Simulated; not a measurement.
# Lu2ZrTeO6, PBE: a self-consistent calculation at fixed positions

Program: an electronic-structure code (development build), plane waves with its own PAW datasets. The cell is a known structure type with other elements put in, at an estimated volume. It was generated, and needn't be a real material.

## Input

Lengths are in Å, energies in eV and positions fractional. Keys for the starting density, mixing and convergence are left out.

```yaml
crystal:
  lattice:
    - [5.542751, 0.0, 0.0]
    - [-2.771376, 4.800171, 0.0]
    - [-2.771376, 1.600057, 4.946541]
  atoms:
    - { symbol: Lu, position: [0.29, 0.71, 0.87] }
    - { symbol: Lu, position: [0.76, 0.24, 0.28] }
    - { symbol: Zr, position: [0.993, 0.007, 0.979] }
    - { symbol: Te, position: [0.5, 0.5, 0.5] }
    - { symbol: O, position: [0.126, 0.278, 0.231] }
    - { symbol: O, position: [0.722, 0.617, 0.231] }
    - { symbol: O, position: [0.383, 0.874, 0.231] }
    - { symbol: O, position: [0.228, 0.386, 0.728] }
    - { symbol: O, position: [0.614, 0.114, 0.728] }
    - { symbol: O, position: [0.886, 0.772, 0.728] }
kpoints:
  mp_grid: { grid: [4, 4, 4], shift: [0.0, 0.0, 0.0] }
magnetization:
  spin_polarized: false
scf:
  occupations: { method: fermi_dirac }
  lower_state_search: "off"
hamiltonian:
  pseudopotentials: { kind: paw }
  xc: pbe
basis:
  ecutwfc: 420
```

## Result

- Free energy: -44040.0074 eV per cell, -4404.0007 eV per atom (its zero depends on the PAW datasets)
- Energy extrapolated to zero smearing: -44039.8983 eV per cell
- Valence electrons: 114
- k-points at the start of the run: 14
- Spin: not polarised

Electrons near each atom are the smooth valence density's integral over a sphere (radii in Å: Lu 1.40, Zr 1.40, Te 1.40, O 0.95). The spheres may overlap, only waves up to 11 Å⁻¹ are summed, and the values aren't ionic charges.

| Atom | Electrons |
|---|---|
| Lu 1 | 23.20 |
| Lu 2 | 23.24 |
| Zr 3 | 10.43 |
| Te 4 | 14.34 |
| O 5 | 5.77 |
| O 6 | 5.77 |
| O 7 | 5.77 |
| O 8 | 5.74 |
| O 9 | 5.74 |
| O 10 | 5.74 |

Long-wave Fourier components of the smooth valence density, as its integral over the cell times exp(-iG·r), in electrons:

| h k l | d, Å | Re | Im |
|---|---|---|---|
| 0 0 1 | 4.947 | 6.51 | -4.21 |
| 0 1 0 | 4.567 | -7.93 | -0.57 |
| 1 0 0 | 4.567 | -7.93 | 0.57 |
| 1 -1 -1 | 4.567 | -7.93 | -0.57 |
| 0 1 1 | 4.030 | -14.3 | 15.0 |
| 1 0 -1 | 4.030 | -14.3 | -15.0 |
| 1 -1 0 | 4.030 | -14.3 | 15.0 |
| 0 1 -1 | 2.935 | 37.1 | 16.5 |
| 1 0 1 | 2.935 | 37.1 | -16.5 |
| 1 -1 -2 | 2.935 | 37.1 | 16.5 |
| 1 -2 -1 | 2.771 | 34.7 | 0.29 |
| 1 1 0 | 2.771 | 34.7 | 0.29 |
| 2 -1 -1 | 2.771 | 34.7 | -0.29 |
| 0 1 2 | 2.524 | -12.8 | 10.8 |

This state isn't known to be the ground state.
